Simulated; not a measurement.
# C4Te3Ge4, r2SCAN: a self-consistent calculation at fixed positions

Program: an electronic-structure code (development build), plane waves with its own PAW datasets. The cell is a crystal's, with a point defect. It was generated, and needn't be a real material.

## Input

Lengths are in Å, energies in eV and positions fractional. Keys for the starting density, mixing and convergence are left out.

```yaml
crystal:
  lattice:
    - [7.291802, 0.16716, 0.072169]
    - [0.08358, 3.631473, -0.00681]
    - [3.725156, 0.068622, 8.287434]
  atoms:
    - { symbol: C, position: [0.412805, 0.436449, 0.236052] }
    - { symbol: C, position: [0.89381, 0.514133, 0.226295] }
    - { symbol: C, position: [0.342716, 0.005955, 0.777576] }
    - { symbol: C, position: [0.921501, 0.949225, 0.752306] }
    - { symbol: Te, position: [0.220837, 0.518273, 0.618145] }
    - { symbol: Te, position: [0.673703, 0.554434, 0.649017] }
    - { symbol: Te, position: [0.5667, 0.000378, 0.369094] }
    - { symbol: Ge, position: [0.017602, 0.985881, 0.978734] }
    - { symbol: Ge, position: [0.496362, 0.950994, 0.02493] }
    - { symbol: Ge, position: [0.265208, 0.583099, 0.962772] }
    - { symbol: Ge, position: [0.717978, 0.501798, 0.031959] }
kpoints:
  mp_grid: { grid: [3, 5, 2], shift: [0.0, 0.5, 0.0] }
magnetization:
  spin_polarized: false
scf:
  occupations: { method: fermi_dirac }
  lower_state_search: "off"
hamiltonian:
  pseudopotentials: { kind: paw }
  xc: r2scan
basis:
  ecutwfc: 500
```

## Result

- Free energy: -39179.5212 eV per cell, -3561.7747 eV per atom (its zero depends on the PAW datasets)
- Energy extrapolated to zero smearing: -39179.4194 eV per cell
- Valence electrons: 120
- k-points at the start of the run: 16
- Spin: not polarised

Electrons near each atom are the smooth valence density's integral over a sphere (radii in Å: C 1.06, Te 1.40, Ge 1.40). The spheres may overlap, only waves up to 11 Å⁻¹ are summed, and the values aren't ionic charges.

| Atom | Electrons |
|---|---|
| C 1 | 3.27 |
| C 2 | 3.06 |
| C 3 | 3.37 |
| C 4 | 3.15 |
| Te 5 | 13.89 |
| Te 6 | 13.86 |
| Te 7 | 13.90 |
| Ge 8 | 13.01 |
| Ge 9 | 13.02 |
| Ge 10 | 13.14 |
| Ge 11 | 13.08 |

Long-wave Fourier components of the smooth valence density, as its integral over the cell times exp(-iG·r), in electrons:

| h k l | d, Å | Re | Im |
|---|---|---|---|
| 0 0 1 | 8.250 | 23.7 | 11.1 |
| 1 0 1 | 6.713 | 17.3 | 8.03 |
| 1 0 0 | 6.617 | -19.5 | 1.50 |
| 1 0 2 | 4.432 | 3.22 | -6.73 |
| 1 0 -1 | 4.349 | -3.55 | -12.5 |
| 0 0 2 | 4.125 | 26.8 | -11.2 |
| 2 0 1 | 3.643 | 10.4 | -8.56 |
| 0 1 0 | 3.629 | -9.14 | 14.3 |
| 2 0 2 | 3.357 | -5.49 | 10.0 |
| 0 1 -1 | 3.327 | 12.8 | 18.5 |
| 0 1 1 | 3.316 | 1.34 | -6.33 |
| 2 0 0 | 3.308 | -5.69 | -14.2 |
| 1 1 1 | 3.248 | 14.3 | 2.16 |
| 1 1 0 | 3.242 | -0.41 | -0.59 |

This state isn't known to be the ground state.
